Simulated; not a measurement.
# O6B2, PBE: a self-consistent calculation at fixed positions

Program: an electronic-structure code (development build), plane waves with its own PAW datasets. The cell is disordered. It was generated, and needn't be a real material.

## Input

Lengths are in Å, energies in eV and positions fractional. Keys for the starting density, mixing and convergence are left out.

```yaml
crystal:
  lattice:
    - [4.153354, 0.570594, 0.570673]
    - [-1.352607, 4.192868, 0.386729]
    - [-0.110142, 0.62237, 4.441427]
  atoms:
    - { symbol: O, position: [0.390017, 0.761728, 0.685901] }
    - { symbol: O, position: [0.67714, 0.398939, 0.934563] }
    - { symbol: O, position: [0.36132, 0.957649, 0.100042] }
    - { symbol: O, position: [0.13917, 0.29127, 0.839537] }
    - { symbol: O, position: [0.868634, 0.884345, 0.762487] }
    - { symbol: O, position: [0.104809, 0.520351, 0.384516] }
    - { symbol: B, position: [0.831268, 0.914776, 0.262972] }
    - { symbol: B, position: [0.577503, 0.283112, 0.486509] }
kpoints:
  mp_grid: { grid: [5, 4, 4], shift: [0.0, 0.5, 0.5] }
magnetization:
  spin_polarized: false
scf:
  occupations: { method: fermi_dirac }
  lower_state_search: "off"
hamiltonian:
  pseudopotentials: { kind: paw }
  xc: pbe
basis:
  ecutwfc: 420
```

## Result

- Free energy: -3685.4615 eV per cell, -460.6827 eV per atom (its zero depends on the PAW datasets)
- Energy extrapolated to zero smearing: -3685.3552 eV per cell
- Valence electrons: 42
- k-points at the start of the run: 40
- Spin: not polarised

Electrons near each atom are the smooth valence density's integral over a sphere (radii in Å: O 0.95, B 1.15). The spheres may overlap, only waves up to 11 Å⁻¹ are summed, and the values aren't ionic charges.

| Atom | Electrons |
|---|---|
| O 1 | 5.16 |
| O 2 | 5.20 |
| O 3 | 5.21 |
| O 4 | 5.16 |
| O 5 | 5.20 |
| O 6 | 5.22 |
| B 7 | 1.83 |
| B 8 | 1.81 |

Long-wave Fourier components of the smooth valence density, as its integral over the cell times exp(-iG·r), in electrons:

| h k l | d, Å | Re | Im |
|---|---|---|---|
| 0 0 1 | 4.306 | 4.18 | 7.75 |
| 0 1 0 | 4.225 | -0.24 | 1.72 |
| 1 0 0 | 4.115 | 0.62 | -3.52 |
| 0 1 1 | 3.486 | 2.46 | -4.08 |
| 1 -1 0 | 3.288 | -3.80 | 2.09 |
| 1 0 1 | 3.267 | -4.86 | 2.20 |
| 1 0 -1 | 2.749 | -0.50 | 1.37 |
| 0 1 -1 | 2.696 | 3.55 | -5.06 |
| 1 1 0 | 2.695 | -1.67 | -2.08 |
| 1 -1 -1 | 2.691 | 5.80 | -12.0 |
| 1 1 1 | 2.629 | 2.36 | -3.13 |
| 1 -1 1 | 2.542 | -1.64 | 1.07 |
| 0 0 2 | 2.153 | -3.06 | 3.64 |
| 0 1 2 | 2.150 | 2.67 | -12.6 |

This state isn't known to be the ground state.
